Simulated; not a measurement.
# Au3Ho, PBE: a self-consistent calculation at fixed positions

Program: an electronic-structure code (development build), plane waves with its own PAW datasets. The cell is a known structure type with other elements put in, then strained and with its atoms displaced. It was generated, and needn't be a real material.

## Input

Lengths are in Å, energies in eV and positions fractional. Keys for the starting density, mixing and convergence are left out.

```yaml
crystal:
  lattice:
    - [4.142665, -0.001548, 0.001111]
    - [-0.001548, 4.146928, 0.002157]
    - [0.001111, 0.002157, 4.145528]
  atoms:
    - { symbol: Au, position: [0.004592, 0.497134, 0.511498] }
    - { symbol: Au, position: [0.496794, 0.006856, 0.505113] }
    - { symbol: Au, position: [0.523225, 0.49247, 0.007107] }
    - { symbol: Ho, position: [0.994509, 0.007165, 0.001472] }
kpoints:
  mp_grid: { grid: [4, 4, 4], shift: [0.0, 0.5, 0.5] }
magnetization:
  spin_polarized: false
scf:
  occupations: { method: fermi_dirac }
  lower_state_search: "off"
hamiltonian:
  pseudopotentials: { kind: paw }
  xc: pbe
basis:
  ecutwfc: 420
```

## Result

- Free energy: -50766.4051 eV per cell, -12691.6013 eV per atom (its zero depends on the PAW datasets)
- Energy extrapolated to zero smearing: -50766.0459 eV per cell
- Valence electrons: 78
- k-points at the start of the run: 32
- Spin: not polarised

Electrons near each atom are the smooth valence density's integral over a sphere (radii in Å: Au 1.40, Ho 1.40). The spheres may overlap, only waves up to 11 Å⁻¹ are summed, and the values aren't ionic charges.

| Atom | Electrons |
|---|---|
| Au 1 | 17.98 |
| Au 2 | 17.98 |
| Au 3 | 17.98 |
| Ho 4 | 19.19 |

Long-wave Fourier components of the smooth valence density, as its integral over the cell times exp(-iG·r), in electrons:

| h k l | d, Å | Re | Im |
|---|---|---|---|
| 0 1 0 | 4.147 | 1.66 | -2.32 |
| 0 0 1 | 4.146 | 1.70 | 0.73 |
| 1 0 0 | 4.143 | 1.82 | 1.98 |
| 0 1 1 | 2.933 | 1.92 | -0.53 |
| 1 -1 0 | 2.932 | 1.72 | -1.33 |
| 1 0 1 | 2.931 | 2.20 | 3.56 |
| 0 1 -1 | 2.930 | 1.92 | -0.38 |
| 1 1 0 | 2.930 | 1.89 | -0.90 |
| 1 0 -1 | 2.929 | 1.98 | 1.86 |
| 1 -1 -1 | 2.394 | 38.7 | 0.75 |
| 1 1 1 | 2.394 | 38.7 | -2.80 |
| 1 -1 1 | 2.393 | 38.5 | -2.18 |
| 1 1 -1 | 2.391 | 38.8 | 0.14 |
| 0 2 0 | 2.074 | 32.1 | -0.54 |

This state isn't known to be the ground state.
